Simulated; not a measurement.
# SmO3, a composed functional: a self-consistent calculation at fixed positions

Program: an electronic-structure code (development build), plane waves with its own PAW datasets. The cell is a known structure type with other elements put in, at an estimated volume. It was generated, and needn't be a real material.

## Input

Lengths are in Å, energies in eV and positions fractional. Keys for the starting density, mixing and convergence are left out.

```yaml
crystal:
  lattice:
    - [-1.880865, 3.094712, 2.826446]
    - [3.76173, 0.0, 0.0]
    - [1.880865, 3.094712, -2.826446]
  atoms:
    - { symbol: Sm, position: [0.5074, 0.0, 0.5074] }
    - { symbol: O, position: [0.0106, 0.0, 0.0106] }
    - { symbol: O, position: [0.095, 0.2139, 0.6672] }
    - { symbol: O, position: [0.6672, 0.7861, 0.095] }
kpoints:
  mp_grid: { grid: [4, 6, 4], shift: [0.0, 0.0, 0.0] }
magnetization:
  spin_polarized: false
scf:
  occupations: { method: methfessel_paxton, width: 0.0274 }
  lower_state_search: "off"
hamiltonian:
  pseudopotentials: { kind: paw }
  xc: { exchange: slater, correlation: lda }
basis:
  ecutwfc: 420
```

## Result

- Free energy: -9706.3758 eV per cell, -2426.5940 eV per atom (its zero depends on the PAW datasets)
- Energy extrapolated to zero smearing: -9706.3747 eV per cell
- Valence electrons: 34
- k-points at the start of the run: 34
- Spin: not polarised

Electrons near each atom are the smooth valence density's integral over a sphere (radii in Å: Sm 1.40, O 0.95). The spheres may overlap, only waves up to 11 Å⁻¹ are summed, and the values aren't ionic charges.

| Atom | Electrons |
|---|---|
| Sm 1 | 13.61 |
| O 2 | 5.71 |
| O 3 | 5.64 |
| O 4 | 5.64 |

Long-wave Fourier components of the smooth valence density, as its integral over the cell times exp(-iG·r), in electrons:

| h k l | d, Å | Re | Im |
|---|---|---|---|
| 0 0 1 | 4.174 | -4.51 | 1.67 |
| 1 0 0 | 4.174 | -4.51 | 1.67 |
| 0 1 1 | 3.215 | 1.76 | 6.34 |
| 1 -1 0 | 3.215 | 1.76 | 6.34 |
| 0 1 0 | 3.132 | 15.4 | 0.00 |
| 1 -1 -1 | 3.132 | 15.4 | 0.00 |
| 1 0 1 | 3.095 | 13.9 | 7.43 |
| 1 0 -1 | 2.826 | 4.66 | 0.00 |
| 0 1 2 | 2.201 | 9.18 | 0.31 |
| 1 1 1 | 2.201 | 9.18 | 0.31 |
| 1 -1 1 | 2.201 | 9.18 | 0.31 |
| 2 -1 0 | 2.201 | 9.18 | 0.31 |
| 0 1 -1 | 2.123 | -6.90 | 3.92 |
| 1 1 0 | 2.123 | -6.90 | -3.92 |

This state isn't known to be the ground state.
